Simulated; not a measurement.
# DyAg2In, a composed functional: a self-consistent calculation at fixed positions

Program: an electronic-structure code (development build), plane waves with its own PAW datasets. The cell matches entry 1509789 of the Crystallography Open Database, at 1.019 times its volume per atom.

## Input

Lengths are in Å, energies in eV and positions fractional. Keys for the starting density, mixing and convergence are left out.

```yaml
crystal:
  lattice:
    - [0.0, 3.456275, 3.456275]
    - [3.456275, 0.0, 3.456275]
    - [3.456275, 3.456275, 0.0]
  atoms:
    - { symbol: Dy, position: [0.0, 0.0, 0.0] }
    - { symbol: Ag, position: [0.25, 0.25, 0.25] }
    - { symbol: Ag, position: [0.75, 0.75, 0.75] }
    - { symbol: In, position: [0.5, 0.5, 0.5] }
kpoints:
  mp_grid: { grid: [5, 5, 5], shift: [0.0, 0.0, 0.0] }
magnetization:
  spin_polarized: false
scf:
  occupations: { method: fermi_dirac, width: 0.1109 }
  lower_state_search: "off"
hamiltonian:
  pseudopotentials: { kind: paw }
  xc:
    exchange: { pbe: { weight: 1.0, kappa: 1.034, mu: 0.2261 } }
    correlation: pbe
basis:
  ecutwfc: 420
```

## Result

- Free energy: -31422.2442 eV per cell, -7855.5611 eV per atom (its zero depends on the PAW datasets)
- Energy extrapolated to zero smearing: -31421.7730 eV per cell
- Valence electrons: 71
- k-points at the start of the run: 10
- Spin: not polarised

Electrons near each atom are the smooth valence density's integral over a sphere (radii in Å: Dy 1.40, Ag 1.40, In 1.40). The spheres may overlap, only waves up to 11 Å⁻¹ are summed, and the values aren't ionic charges.

| Atom | Electrons |
|---|---|
| Dy 1 | 17.95 |
| Ag 2 | 18.14 |
| Ag 3 | 18.14 |
| In 4 | 11.51 |

Long-wave Fourier components of the smooth valence density, as its integral over the cell times exp(-iG·r), in electrons:

| h k l | d, Å | Re | Im |
|---|---|---|---|
| 0 0 1 | 3.991 | 5.67 | 0.00 |
| 0 1 0 | 3.991 | 5.67 | 0.00 |
| 1 0 0 | 3.991 | 5.67 | 0.00 |
| 1 1 1 | 3.991 | 5.67 | 0.00 |
| 0 1 1 | 3.456 | -5.36 | 0.00 |
| 1 0 1 | 3.456 | -5.36 | 0.00 |
| 1 1 0 | 3.456 | -5.36 | 0.00 |
| 1 2 1 | 2.444 | 38.0 | 0.00 |
| 2 1 1 | 2.444 | 38.0 | 0.00 |
| 0 1 -1 | 2.444 | 38.0 | 0.00 |
| 1 0 -1 | 2.444 | 38.0 | 0.00 |
| 1 1 2 | 2.444 | 38.0 | 0.00 |
| 1 -1 0 | 2.444 | 38.0 | 0.00 |
| 0 1 2 | 2.084 | 4.14 | 0.00 |

This state isn't known to be the ground state.
